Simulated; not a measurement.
# P, BLYP: a self-consistent calculation at fixed positions

Program: an electronic-structure code (development build), plane waves with its own PAW datasets. The system is an isolated atom, molecule or cluster in a periodic box.

## Input

Lengths are in Å, energies in eV and positions fractional. Keys for the starting density, mixing and convergence are left out.

```yaml
crystal:
  lattice:
    - [10.535746, 0.0, 0.0]
    - [0.0, 10.63671, 0.0]
    - [0.0, 0.0, 11.301824]
  atoms:
    - { symbol: P, position: [0.043379, 0.242458, 0.473709] }
kpoints:
  mp_grid: { grid: [1, 1, 1], shift: [0.0, 0.0, 0.0] }
magnetization:
  spin_polarized: false
scf:
  occupations: { method: gaussian, width: 0.0595 }
  lower_state_search: "off"
hamiltonian:
  pseudopotentials: { kind: paw }
  xc: blyp
basis:
  ecutwfc: 420
```

## Result

- Free energy: -755.1566 eV per cell, -755.1566 eV per atom (its zero depends on the PAW datasets)
- Energy extrapolated to zero smearing: -755.1063 eV per cell
- Valence electrons: 5
- k-points at the start of the run: 1
- Spin: not polarised

Electrons near each atom are the smooth valence density's integral over a sphere (radii in Å: P 1.39). The spheres may overlap, only waves up to 11 Å⁻¹ are summed, and the values aren't ionic charges.

| Atom | Electrons |
|---|---|
| P 1 | 3.67 |

Long-wave Fourier components of the smooth valence density, as its integral over the cell times exp(-iG·r), in electrons:

| h k l | d, Å | Re | Im |
|---|---|---|---|
| 0 0 1 | 11.302 | -4.54 | -0.76 |
| 0 1 0 | 10.637 | 0.22 | -4.55 |
| 1 0 0 | 10.536 | 4.38 | -1.22 |
| 0 1 1 | 7.746 | -0.89 | 4.10 |
| 0 1 -1 | 7.746 | 0.49 | 4.17 |
| 1 0 1 | 7.707 | -4.17 | 0.45 |
| 1 0 -1 | 7.707 | -3.79 | 1.77 |
| 1 1 0 | 7.485 | -0.93 | -4.04 |
| 1 -1 0 | 7.485 | 1.30 | 3.94 |
| 1 1 1 | 6.241 | 0.23 | 3.82 |
| 1 1 -1 | 6.241 | 1.46 | 3.54 |
| 1 -1 1 | 6.241 | -0.59 | -3.78 |
| 1 -1 -1 | 6.241 | -1.78 | -3.38 |
| 0 0 2 | 5.651 | 3.42 | 1.17 |

This state isn't known to be the ground state.
